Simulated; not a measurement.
# Mg2F4, r2SCAN: a self-consistent calculation at fixed positions

Program: an electronic-structure code (development build), plane waves with its own PAW datasets. The cell matches entry 9009075 of the Crystallography Open Database, at 1.019 times its volume per atom.

## Input

Lengths are in Å, energies in eV and positions fractional. Keys for the starting density, mixing and convergence are left out.

```yaml
crystal:
  lattice:
    - [4.65180611, 0.0, 0.0]
    - [0.0, 4.65180611, 0.0]
    - [0.0, 0.0, 3.07101714]
  atoms:
    - { symbol: Mg, position: [0.0, 0.0, 0.0] }
    - { symbol: Mg, position: [0.5, 0.5, 0.5] }
    - { symbol: F, position: [0.303, 0.303, 0.0] }
    - { symbol: F, position: [0.197, 0.803, 0.5] }
    - { symbol: F, position: [0.697, 0.697, 0.0] }
    - { symbol: F, position: [0.803, 0.197, 0.5] }
kpoints:
  mp_grid: { grid: [4, 4, 6], shift: [0.5, 0.5, 0.0] }
magnetization:
  spin_polarized: false
scf:
  occupations: { method: fermi_dirac }
  lower_state_search: "off"
hamiltonian:
  pseudopotentials: { kind: paw }
  xc: r2scan
basis:
  ecutwfc: 500
```

## Result

- Free energy: -7103.2372 eV per cell, -1183.8729 eV per atom (its zero depends on the PAW datasets)
- Energy extrapolated to zero smearing: -7103.2372 eV per cell
- Valence electrons: 48
- k-points at the start of the run: 12
- Spin: not polarised

Electrons near each atom are the smooth valence density's integral over a sphere (radii in Å: Mg 1.40, F 0.96). The spheres may overlap, only waves up to 11 Å⁻¹ are summed, and the values aren't ionic charges.

| Atom | Electrons |
|---|---|
| Mg 1 | 9.76 |
| Mg 2 | 9.76 |
| F 3 | 6.80 |
| F 4 | 6.80 |
| F 5 | 6.80 |
| F 6 | 6.80 |

Long-wave Fourier components of the smooth valence density, as its integral over the cell times exp(-iG·r), in electrons:

| h k l | d, Å | Re | Im |
|---|---|---|---|
| 1 1 0 | 3.289 | 17.1 | 0.00 |
| 1 -1 0 | 3.289 | 17.1 | 0.00 |
| 0 1 1 | 2.563 | 6.61 | 0.00 |
| 0 1 -1 | 2.563 | 6.61 | 0.00 |
| 1 0 1 | 2.563 | 6.61 | 0.00 |
| 1 0 -1 | 2.563 | 6.61 | 0.00 |
| 0 2 0 | 2.326 | -2.01 | 0.00 |
| 2 0 0 | 2.326 | -2.01 | 0.00 |
| 1 1 1 | 2.245 | -16.2 | 0.00 |
| 1 1 -1 | 2.245 | -16.2 | 0.00 |
| 1 -1 1 | 2.245 | 16.2 | 0.00 |
| 1 -1 -1 | 2.245 | 16.2 | 0.00 |
| 1 2 0 | 2.080 | 9.82 | 0.00 |
| 1 -2 0 | 2.080 | -9.82 | 0.00 |

This state isn't known to be the ground state.
